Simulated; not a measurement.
# Hg6Sc2, PBE: a self-consistent calculation at fixed positions

Program: an electronic-structure code (development build), plane waves with its own PAW datasets. The cell is strained, with displaced atoms. It was generated, and needn't be a real material.

## Input

Lengths are in Å, energies in eV and positions fractional. Keys for the starting density, mixing and convergence are left out.

```yaml
crystal:
  lattice:
    - [6.610652, 0.082358, -0.029767]
    - [-3.234002, 5.164791, 0.135138]
    - [-0.022257, 0.103821, 5.067867]
  atoms:
    - { symbol: Hg, position: [0.803394, 0.640225, 0.278883] }
    - { symbol: Hg, position: [0.205273, 0.87877, 0.872373] }
    - { symbol: Hg, position: [0.334771, 0.187073, 0.318369] }
    - { symbol: Hg, position: [0.196851, 0.341508, 0.774566] }
    - { symbol: Hg, position: [0.803434, 0.158016, 0.230256] }
    - { symbol: Hg, position: [0.640084, 0.920194, 0.750963] }
    - { symbol: Sc, position: [0.362913, 0.673358, 0.227343] }
    - { symbol: Sc, position: [0.652912, 0.363946, 0.683353] }
kpoints:
  mp_grid: { grid: [3, 4, 4], shift: [0.0, 0.5, 0.5] }
magnetization:
  spin_polarized: false
scf:
  occupations: { method: fermi_dirac }
  lower_state_search: "off"
hamiltonian:
  pseudopotentials: { kind: paw }
  xc: pbe
basis:
  ecutwfc: 420
```

## Result

- Free energy: -87151.8562 eV per cell, -10893.9820 eV per atom (its zero depends on the PAW datasets)
- Energy extrapolated to zero smearing: -87151.7731 eV per cell
- Valence electrons: 142
- k-points at the start of the run: 24
- Spin: not polarised

Electrons near each atom are the smooth valence density's integral over a sphere (radii in Å: Hg 1.40, Sc 1.40). The spheres may overlap, only waves up to 11 Å⁻¹ are summed, and the values aren't ionic charges.

| Atom | Electrons |
|---|---|
| Hg 1 | 18.73 |
| Hg 2 | 18.72 |
| Hg 3 | 18.76 |
| Hg 4 | 18.65 |
| Hg 5 | 18.67 |
| Hg 6 | 18.75 |
| Sc 7 | 9.55 |
| Sc 8 | 9.74 |

Long-wave Fourier components of the smooth valence density, as its integral over the cell times exp(-iG·r), in electrons:

| h k l | d, Å | Re | Im |
|---|---|---|---|
| 1 0 0 | 5.646 | -9.07 | -1.28 |
| 1 -1 0 | 5.513 | 2.59 | 0.00 |
| 0 1 0 | 5.201 | 12.9 | -9.93 |
| 0 0 1 | 5.064 | 4.03 | -3.66 |
| 1 0 1 | 3.799 | 24.7 | -14.4 |
| 1 -1 -1 | 3.789 | 5.33 | 9.72 |
| 1 0 -1 | 3.741 | -9.81 | -7.21 |
| 0 1 1 | 3.710 | 4.16 | 18.0 |
| 1 -1 1 | 3.672 | -23.4 | 1.21 |
| 0 1 -1 | 3.551 | 11.6 | 2.78 |
| 2 -1 0 | 3.304 | -9.29 | -14.7 |
| 1 1 0 | 3.104 | -12.9 | -0.34 |
| 1 -2 0 | 3.038 | -21.6 | 15.2 |
| 2 0 0 | 2.823 | -48.6 | 0.08 |

This state isn't known to be the ground state.
